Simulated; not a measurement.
# RhEr, r2SCAN: a self-consistent calculation at fixed positions

Program: an electronic-structure code (development build), plane waves with its own PAW datasets. The cell is a known structure type with other elements put in, then strained and with its atoms displaced. It was generated, and needn't be a real material.

## Input

Lengths are in Å, energies in eV and positions fractional. Keys for the starting density, mixing and convergence are left out.

```yaml
crystal:
  lattice:
    - [3.496434, 0.039454, 0.041785]
    - [0.039454, 3.396904, -0.027279]
    - [0.041785, -0.027279, 3.433132]
  atoms:
    - { symbol: Rh, position: [0.973628, 0.892755, 0.950027] }
    - { symbol: Er, position: [0.550364, 0.475872, 0.398782] }
kpoints:
  mp_grid: { grid: [5, 5, 5], shift: [0.0, 0.0, 0.0] }
magnetization:
  spin_polarized: true
scf:
  occupations: { method: fermi_dirac }
hamiltonian:
  pseudopotentials: { kind: paw }
  xc: r2scan
basis:
  ecutwfc: 500
```

## Result

- Free energy: -18516.5241 eV per cell, -9258.2621 eV per atom (its zero depends on the PAW datasets)
- Energy extrapolated to zero smearing: -18516.5194 eV per cell
- Valence electrons: 39
- k-points at the start of the run: 63
- Spin: collinear
- Total spin moment of the cell: about 3.0 μB

Electrons near each atom are the smooth valence density's integral over a sphere (radii in Å: Rh 1.40, Er 1.40). The spheres may overlap, only waves up to 11 Å⁻¹ are summed, and the values aren't ionic charges. The spin moments are the program's own, from other spheres that don't overlap.

| Atom | Electrons | Spin moment, μB |
|---|---|---|
| Rh 1 | 16.31 | -0.02 |
| Er 2 | 19.98 | 2.96 |

Long-wave Fourier components of the smooth valence density, as the integral over the cell of the density times exp(-iG·r), in electrons:

| h k l | d, Å | Re | Im |
|---|---|---|---|
| 1 0 0 | 3.495 | -3.04 | 6.94 |
| 0 0 1 | 3.432 | -1.17 | -5.60 |
| 0 1 0 | 3.396 | -6.10 | 5.09 |
| 1 0 1 | 2.479 | 19.7 | 8.02 |
| 1 1 0 | 2.464 | 18.1 | 4.55 |
| 0 1 -1 | 2.434 | 19.0 | -2.62 |
| 1 0 -1 | 2.419 | 15.6 | -11.2 |
| 1 -1 0 | 2.408 | 18.4 | -9.66 |
| 0 1 1 | 2.394 | 13.2 | 15.7 |
| 1 1 1 | 2.007 | -6.38 | 1.44 |
| 1 -1 1 | 1.998 | -3.51 | -2.96 |
| 1 1 -1 | 1.997 | -1.40 | 10.6 |
| 1 -1 -1 | 1.945 | -0.13 | 4.13 |
| 2 0 0 | 1.748 | 11.8 | -3.28 |

This state isn't known to be the ground state. An open f shell has many self-consistent states, and a run often ends in a higher one.
